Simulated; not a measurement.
# SrTiO3, r2SCAN: a self-consistent calculation at fixed positions

Program: an electronic-structure code (development build), plane waves with its own PAW datasets. The cell is disordered. It was generated, and needn't be a real material.

## Input

Lengths are in Å, energies in eV and positions fractional. Keys for the starting density, mixing and convergence are left out.

```yaml
crystal:
  lattice:
    - [3.437008, 0.034938, 0.088815]
    - [-0.563479, 4.22283, 0.202776]
    - [-0.019188, -1.160899, 4.253285]
  atoms:
    - { symbol: Sr, position: [0.501459, 0.121247, 0.86115] }
    - { symbol: Ti, position: [0.922024, 0.593664, 0.527021] }
    - { symbol: O, position: [0.350205, 0.63066, 0.160094] }
    - { symbol: O, position: [0.374535, 0.282343, 0.395341] }
    - { symbol: O, position: [0.959201, 0.861846, 0.101595] }
kpoints:
  mp_grid: { grid: [5, 4, 4], shift: [0.0, 0.0, 0.5] }
magnetization:
  spin_polarized: false
scf:
  occupations: { method: fermi_dirac }
  lower_state_search: "off"
hamiltonian:
  pseudopotentials: { kind: paw }
  xc: r2scan
basis:
  ecutwfc: 500
```

## Result

- Free energy: -7761.4804 eV per cell, -1552.2961 eV per atom (its zero depends on the PAW datasets)
- Energy extrapolated to zero smearing: -7761.4055 eV per cell
- Valence electrons: 40
- k-points at the start of the run: 40
- Spin: not polarised

Electrons near each atom are the smooth valence density's integral over a sphere (radii in Å: Sr 1.40, Ti 1.40, O 0.95). The spheres may overlap, only waves up to 11 Å⁻¹ are summed, and the values aren't ionic charges.

| Atom | Electrons |
|---|---|
| Sr 1 | 8.37 |
| Ti 2 | 10.79 |
| O 3 | 5.52 |
| O 4 | 5.65 |
| O 5 | 5.54 |

Long-wave Fourier components of the smooth valence density, as its integral over the cell times exp(-iG·r), in electrons:

| h k l | d, Å | Re | Im |
|---|---|---|---|
| 0 0 1 | 4.306 | -1.84 | -4.31 |
| 0 1 0 | 4.136 | -3.90 | 3.10 |
| 1 0 0 | 3.413 | -0.02 | -2.32 |
| 0 1 -1 | 3.364 | 6.19 | -1.39 |
| 1 -1 0 | 2.802 | 0.03 | -9.61 |
| 0 1 1 | 2.708 | 12.2 | 4.62 |
| 1 0 -1 | 2.686 | 0.34 | -0.95 |
| 1 0 1 | 2.664 | -8.56 | -2.25 |
| 1 -1 1 | 2.513 | 4.38 | 0.04 |
| 1 1 0 | 2.490 | -5.49 | 10.4 |
| 1 1 -1 | 2.294 | 6.56 | 6.52 |
| 1 -1 -1 | 2.213 | -2.01 | 10.1 |
| 0 0 2 | 2.153 | 5.09 | -1.86 |
| 0 1 -2 | 2.103 | -13.2 | -0.78 |

This state isn't known to be the ground state.
